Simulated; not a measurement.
# Cs2O2V, HSE06: a self-consistent calculation at fixed positions

Program: an electronic-structure code (development build), plane waves with its own PAW datasets. The cell is a known structure type with other elements put in, at an estimated volume. It was generated, and needn't be a real material.

## Input

Lengths are in Å, energies in eV and positions fractional. Keys for the starting density, mixing and convergence are left out.

```yaml
crystal:
  lattice:
    - [0.0, 4.304225, 0.0]
    - [4.304225, 0.0, 0.0]
    - [2.152112, 2.152112, -6.791088]
  atoms:
    - { symbol: Cs, position: [0.3451, 0.3451, 0.3098] }
    - { symbol: Cs, position: [0.6549, 0.6549, 0.6902] }
    - { symbol: O, position: [0.1273, 0.1273, 0.7454] }
    - { symbol: O, position: [0.8727, 0.8727, 0.2546] }
    - { symbol: V, position: [0.0, 0.0, 0.0], spin: 2.0 }
kpoints:
  mp_grid: { grid: [5, 5, 3], shift: [0, 0, 0] }
magnetization:
  spin_polarized: true
scf:
  occupations: { method: fermi_dirac }
hamiltonian:
  pseudopotentials: { kind: paw }
  xc: hse06
basis:
  ecutwfc: 420
```

## Result

- Free energy: -15399.1047 eV per cell, -3079.8209 eV per atom (its zero depends on the PAW datasets)
- Energy extrapolated to zero smearing: -15399.1040 eV per cell
- Valence electrons: 43
- k-points at the start of the run: 24
- Spin: collinear
- Total spin moment of the cell: about 3.0 μB

Electrons near each atom are the smooth valence density's integral over a sphere (radii in Å: Cs 1.40, O 0.95, V 1.40). The spheres may overlap, only waves up to 11 Å⁻¹ are summed, and the values aren't ionic charges. The spin moments are the program's own, from other spheres that don't overlap.

| Atom | Electrons | Spin moment, μB |
|---|---|---|
| Cs 1 | 6.72 | 0.04 |
| Cs 2 | 6.72 | 0.04 |
| O 3 | 5.73 | -0.10 |
| O 4 | 5.73 | -0.10 |
| V 5 | 13.25 | 1.46 |

Long-wave Fourier components of the smooth valence density, as its integral over the cell times exp(-iG·r), in electrons:

| h k l | d, Å | Re | Im |
|---|---|---|---|
| 0 0 1 | 6.791 | 6.15 | 0.00 |
| 0 1 0 | 4.103 | 11.9 | 0.00 |
| 1 0 0 | 4.103 | 11.9 | 0.00 |
| 0 1 1 | 4.103 | 11.9 | 0.00 |
| 1 0 1 | 4.103 | 11.9 | 0.00 |
| 0 0 2 | 3.396 | -6.48 | 0.00 |
| 0 1 -1 | 3.119 | 7.89 | 0.00 |
| 1 0 -1 | 3.119 | 7.89 | 0.00 |
| 0 1 2 | 3.119 | 7.89 | 0.00 |
| 1 0 2 | 3.119 | 7.89 | 0.00 |
| 1 1 1 | 3.043 | 23.8 | 0.00 |
| 1 -1 0 | 3.043 | 23.8 | 0.00 |
| 1 1 0 | 2.777 | 5.69 | 0.00 |
| 1 -1 1 | 2.777 | 5.69 | 0.00 |

This state isn't known to be the ground state. A hybrid can settle in a wrong state on a partly filled d or f shell, so these values are doubtful.
